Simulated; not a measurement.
# PdI, PBE: a self-consistent calculation at fixed positions

Program: an electronic-structure code (development build), plane waves with its own PAW datasets. The cell is a known structure type with other elements put in, at an estimated volume. It was generated, and needn't be a real material.

## Input

Lengths are in Å, energies in eV and positions fractional. Keys for the starting density, mixing and convergence are left out.

```yaml
crystal:
  lattice:
    - [0.0, 3.07877107, 3.07877107]
    - [3.07877107, 0.0, 3.07877107]
    - [3.07877107, 3.07877107, 0.0]
  atoms:
    - { symbol: Pd, position: [0.0, 0.0, 0.0], spin: 1, spin_axis: [1.0, 0.0, 0.0] }
    - { symbol: I, position: [0.25, 0.25, 0.25] }
kpoints:
  mp_grid: { grid: [5, 5, 5], shift: [0.0, 0.0, 0.0] }
magnetization:
  noncollinear: true
  spin_orbit: false
  spin_spiral: { q: [0.0, 0.0, 0.0] }
scf:
  occupations: { method: fermi_dirac }
hamiltonian:
  pseudopotentials: { kind: paw }
  xc: pbe
basis:
  ecutwfc: 420
```

## Result

- Free energy: -14485.7453 eV per cell, -7242.8726 eV per atom (its zero depends on the PAW datasets)
- Energy extrapolated to zero smearing: -14485.7155 eV per cell
- Valence electrons: 35
- k-points at the start of the run: 10
- Spin: spinor wavefunctions, with every site's spin moment under 0.01 μB

Electrons near each atom are the smooth valence density's integral over a sphere (radii in Å: Pd 1.40, I 1.40). The spheres may overlap, only waves up to 11 Å⁻¹ are summed, and the values aren't ionic charges.

| Atom | Electrons |
|---|---|
| Pd 1 | 17.27 |
| I 2 | 15.12 |

Long-wave Fourier components of the smooth valence density, as its integral over the cell times exp(-iG·r), in electrons:

| h k l | d, Å | Re | Im |
|---|---|---|---|
| 0 1 0 | 3.555 | 13.1 | -11.4 |
| 1 0 0 | 3.555 | 13.1 | -11.4 |
| 0 0 1 | 3.555 | 13.1 | -11.4 |
| 1 1 1 | 3.555 | 13.1 | 11.4 |
| 0 1 1 | 3.079 | 1.60 | 0.00 |
| 1 0 1 | 3.079 | 1.60 | 0.00 |
| 1 1 0 | 3.079 | 1.60 | 0.00 |
| 0 1 -1 | 2.177 | 15.6 | 0.00 |
| 1 0 -1 | 2.177 | 15.6 | 0.00 |
| 1 1 2 | 2.177 | 15.6 | 0.00 |
| 1 2 1 | 2.177 | 15.6 | 0.00 |
| 1 -1 0 | 2.177 | 15.6 | 0.00 |
| 2 1 1 | 2.177 | 15.6 | 0.00 |
| 0 1 2 | 1.857 | 6.58 | 5.84 |

This state isn't known to be the ground state.
